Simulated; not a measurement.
# TlRe, PBE: a self-consistent calculation at fixed positions

Program: an electronic-structure code (development build), plane waves with its own PAW datasets. The cell is a known structure type with other elements put in, at an estimated volume. It was generated, and needn't be a real material.

## Input

Lengths are in Å, energies in eV and positions fractional. Keys for the starting density, mixing and convergence are left out.

```yaml
crystal:
  lattice:
    - [3.58161716, 0.0, 0.0]
    - [0.0, 3.58161716, 0.0]
    - [0.0, 0.0, 3.58161716]
  atoms:
    - { symbol: Tl, position: [0.0, 0.0, 0.0] }
    - { symbol: Re, position: [0.5, 0.5, 0.5], spin: 2, spin_axis: [1.0, 0.0, 0.0] }
kpoints:
  mp_grid: { grid: [5, 5, 5], shift: [0.5, 0.5, 0.5] }
magnetization:
  noncollinear: true
  spin_orbit: false
  spin_spiral: { q: [0.0, 0.0, 0.0] }
scf:
  occupations: { method: fermi_dirac, width: 0.0241 }
hamiltonian:
  pseudopotentials: { kind: paw }
  xc: pbe
basis:
  ecutwfc: 420
```

## Result

- Free energy: -22308.6408 eV per cell, -11154.3204 eV per atom (its zero depends on the PAW datasets)
- Energy extrapolated to zero smearing: -22308.6380 eV per cell
- Valence electrons: 28
- k-points at the start of the run: 10
- Spin: spinor wavefunctions

Electrons near each atom are the smooth valence density's integral over a sphere (radii in Å: Tl 1.40, Re 1.40). The spheres may overlap, only waves up to 11 Å⁻¹ are summed, and the values aren't ionic charges. The spin moments are the program's own, under a smooth weight round each atom that overlaps its neighbours', so an atom can show some of a neighbour's spin and they needn't add up to the total. Each is in the spiral's frame at its atom.

| Atom | Electrons | Spin moment (x, y, z), μB |
|---|---|---|
| Tl 1 | 11.30 | 0.01, 0.00, 0.00 |
| Re 2 | 13.13 | 1.11, 0.00, 0.00 |

Long-wave Fourier components of the smooth valence density, as its integral over the cell times exp(-iG·r), in electrons:

| h k l | d, Å | Re | Im |
|---|---|---|---|
| 0 0 1 | 3.582 | -1.48 | 0.00 |
| 0 1 0 | 3.582 | -1.48 | 0.00 |
| 1 0 0 | 3.582 | -1.48 | 0.00 |
| 0 1 1 | 2.533 | 12.2 | 0.00 |
| 0 1 -1 | 2.533 | 12.2 | 0.00 |
| 1 0 1 | 2.533 | 12.2 | 0.00 |
| 1 0 -1 | 2.533 | 12.2 | 0.00 |
| 1 1 0 | 2.533 | 12.2 | 0.00 |
| 1 -1 0 | 2.533 | 12.2 | 0.00 |
| 1 1 1 | 2.068 | -0.81 | 0.00 |
| 1 1 -1 | 2.068 | -0.81 | 0.00 |
| 1 -1 1 | 2.068 | -0.81 | 0.00 |
| 1 -1 -1 | 2.068 | -0.81 | 0.00 |
| 0 0 2 | 1.791 | 6.72 | 0.00 |

This state isn't known to be the ground state.
